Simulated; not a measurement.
# Br4Se4, a composed functional: a self-consistent calculation at fixed positions

Program: an electronic-structure code (development build), plane waves with its own PAW datasets. The cell matches entry 7222752 of the Crystallography Open Database, at 1.016 times its volume per atom.

## Input

Lengths are in Å, energies in eV and positions fractional. Keys for the starting density, mixing and convergence are left out.

```yaml
crystal:
  lattice:
    - [-14.142877, 0.0, 0.0]
    - [0.0, -3.389707, 2.668439]
    - [0.0, 3.389707, 2.668439]
  atoms:
    - { symbol: Br, position: [0.83361, 0.9389, 0.0611] }
    - { symbol: Br, position: [0.16639, 0.0611, 0.9389] }
    - { symbol: Br, position: [0.66639, 0.4389, 0.5611] }
    - { symbol: Br, position: [0.33361, 0.5611, 0.4389] }
    - { symbol: Se, position: [0.94816, 0.1849, 0.4403] }
    - { symbol: Se, position: [0.05184, 0.4403, 0.1849] }
    - { symbol: Se, position: [0.55184, 0.6849, 0.9403] }
    - { symbol: Se, position: [0.44816, 0.9403, 0.6849] }
kpoints:
  mp_grid: { grid: [1, 3, 3], shift: [0, 0, 0] }
magnetization:
  spin_polarized: false
scf:
  occupations: { method: fermi_dirac }
hamiltonian:
  pseudopotentials: { kind: paw }
  xc:
    exchange: pbe
    correlation: pbe
    exx: { coeff: 0.139, omega: 0.126 }
basis:
  ecutwfc: 420
```

## Result

The hybrid ran on the mesh above. Its free energy and density were then corrected to a 2×4×4 mesh, by adding the change that a PBE run showed between the two meshes.

- Free energy: -33016.7261 eV per cell, -4127.0908 eV per atom (its zero depends on the PAW datasets)
- Valence electrons: 92
- k-points at the start of the run: 4
- Spin: not polarised

Electrons near each atom are the smooth valence density's integral over a sphere (radii in Å: Br 1.40, Se 1.40). The spheres may overlap, only waves up to 11 Å⁻¹ are summed, and the values aren't ionic charges.

| Atom | Electrons |
|---|---|
| Br 1 | 6.04 |
| Br 2 | 6.04 |
| Br 3 | 6.04 |
| Br 4 | 6.04 |
| Se 5 | 14.96 |
| Se 6 | 14.96 |
| Se 7 | 14.96 |
| Se 8 | 14.96 |

Long-wave Fourier components of the smooth valence density, as its integral over the cell times exp(-iG·r), in electrons:

| h k l | d, Å | Re | Im |
|---|---|---|---|
| 2 0 0 | 7.071 | 34.8 | 0.00 |
| 1 0 1 | 4.020 | -4.89 | -30.4 |
| 1 0 -1 | 4.020 | -4.89 | 30.4 |
| 1 1 0 | 4.020 | -4.89 | -30.4 |
| 1 -1 0 | 4.020 | -4.89 | 30.4 |
| 2 0 1 | 3.607 | -3.14 | -19.0 |
| 2 0 -1 | 3.607 | 3.14 | -19.0 |
| 2 1 0 | 3.607 | 3.14 | 19.0 |
| 2 -1 0 | 3.607 | -3.14 | 19.0 |
| 4 0 0 | 3.536 | 5.11 | 0.00 |
| 0 1 -1 | 3.390 | 8.24 | 0.00 |
| 1 1 -1 | 3.296 | -22.4 | 0.00 |
| 1 -1 1 | 3.296 | 22.4 | 0.00 |
| 3 0 1 | 3.133 | -17.8 | -15.9 |

This state isn't known to be the ground state.
